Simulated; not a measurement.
# Li10Ag5In5, PBE: a self-consistent calculation at fixed positions

Program: an electronic-structure code (development build), plane waves with its own PAW datasets. The cell is a slab in vacuum. It was generated, and needn't be a real material.

## Input

Lengths are in Å, energies in eV and positions fractional. Keys for the starting density, mixing and convergence are left out.

```yaml
crystal:
  lattice:
    - [8.238437, 0.0, 0.0]
    - [1.503713, 4.540757, 0.0]
    - [0.0, 0.0, 19.436825]
  atoms:
    - { symbol: Li, position: [0.807601, 0.299753, 0.028677] }
    - { symbol: Li, position: [0.289474, 0.51829, 0.107787] }
    - { symbol: Li, position: [0.729579, 0.821667, 0.220687] }
    - { symbol: Li, position: [0.203544, 0.069494, 0.317527] }
    - { symbol: Li, position: [0.614725, 0.41711, 0.434303] }
    - { symbol: Ag, position: [0.508061, 0.886944, 0.0741] }
    - { symbol: Ag, position: [0.02353, 0.215933, 0.152154] }
    - { symbol: Ag, position: [0.419978, 0.536261, 0.275782] }
    - { symbol: Ag, position: [0.96484, 0.71802, 0.362258] }
    - { symbol: Ag, position: [0.335008, 0.013954, 0.469961] }
    - { symbol: In, position: [0.182321, 0.007854, 0.049172] }
    - { symbol: In, position: [0.660547, 0.35638, 0.119696] }
    - { symbol: In, position: [0.085364, 0.630087, 0.252557] }
    - { symbol: In, position: [0.516051, 0.923865, 0.354701] }
    - { symbol: In, position: [0.011669, 0.157867, 0.459967] }
    - { symbol: Li, position: [0.905936, 0.75188, 0.102151] }
    - { symbol: Li, position: [0.355972, 0.98483, 0.206741] }
    - { symbol: Li, position: [0.781741, 0.213539, 0.314598] }
    - { symbol: Li, position: [0.259796, 0.585707, 0.402872] }
    - { symbol: Li, position: [0.695093, 0.840985, 0.504763] }
kpoints:
  mp_grid: { grid: [3, 4, 1], shift: [0.0, 0.5, 0.0] }
magnetization:
  spin_polarized: false
scf:
  occupations: { method: fermi_dirac }
  lower_state_search: "off"
hamiltonian:
  pseudopotentials: { kind: paw }
  xc: pbe
basis:
  ecutwfc: 420
```

## Result

- Free energy: -67986.9379 eV per cell, -3399.3469 eV per atom (its zero depends on the PAW datasets)
- Energy extrapolated to zero smearing: -67986.8036 eV per cell
- Valence electrons: 190
- k-points at the start of the run: 6
- Spin: not polarised

Electrons near each atom are the smooth valence density's integral over a sphere (radii in Å: Li 1.40, Ag 1.40, In 1.40). The spheres may overlap, only waves up to 11 Å⁻¹ are summed, and the values aren't ionic charges.

| Atom | Electrons |
|---|---|
| Li 1 | 2.90 |
| Li 2 | 2.67 |
| Li 3 | 2.54 |
| Li 4 | 2.81 |
| Li 5 | 2.56 |
| Ag 6 | 18.09 |
| Ag 7 | 18.16 |
| Ag 8 | 18.10 |
| Ag 9 | 18.21 |
| Ag 10 | 18.11 |
| In 11 | 11.59 |
| In 12 | 11.57 |
| In 13 | 11.66 |
| In 14 | 11.54 |
| In 15 | 11.43 |
| Li 16 | 2.66 |
| Li 17 | 2.74 |
| Li 18 | 2.58 |
| Li 19 | 2.78 |
| Li 20 | 2.36 |

Long-wave Fourier components of the smooth valence density, as its integral over the cell times exp(-iG·r), in electrons:

| h k l | d, Å | Re | Im |
|---|---|---|---|
| 0 0 1 | 19.437 | -6.47 | -117 |
| 0 0 2 | 9.718 | 8.52 | -2.64 |
| 1 0 0 | 7.821 | 0.03 | -24.8 |
| 1 0 1 | 7.255 | -18.1 | 7.10 |
| 1 0 -1 | 7.255 | 6.27 | 12.9 |
| 0 0 3 | 6.479 | -3.95 | -48.7 |
| 1 0 2 | 6.093 | 0.52 | -1.24 |
| 1 0 -2 | 6.093 | -12.8 | -7.16 |
| 1 0 3 | 4.989 | -6.50 | 3.93 |
| 1 0 -3 | 4.989 | -15.8 | 1.66 |
| 0 0 4 | 4.859 | -7.65 | -18.3 |
| 1 1 0 | 4.606 | -3.52 | -31.4 |
| 0 1 0 | 4.541 | 23.9 | 9.15 |
| 1 1 1 | 4.481 | 7.48 | -16.7 |

This state isn't known to be the ground state.
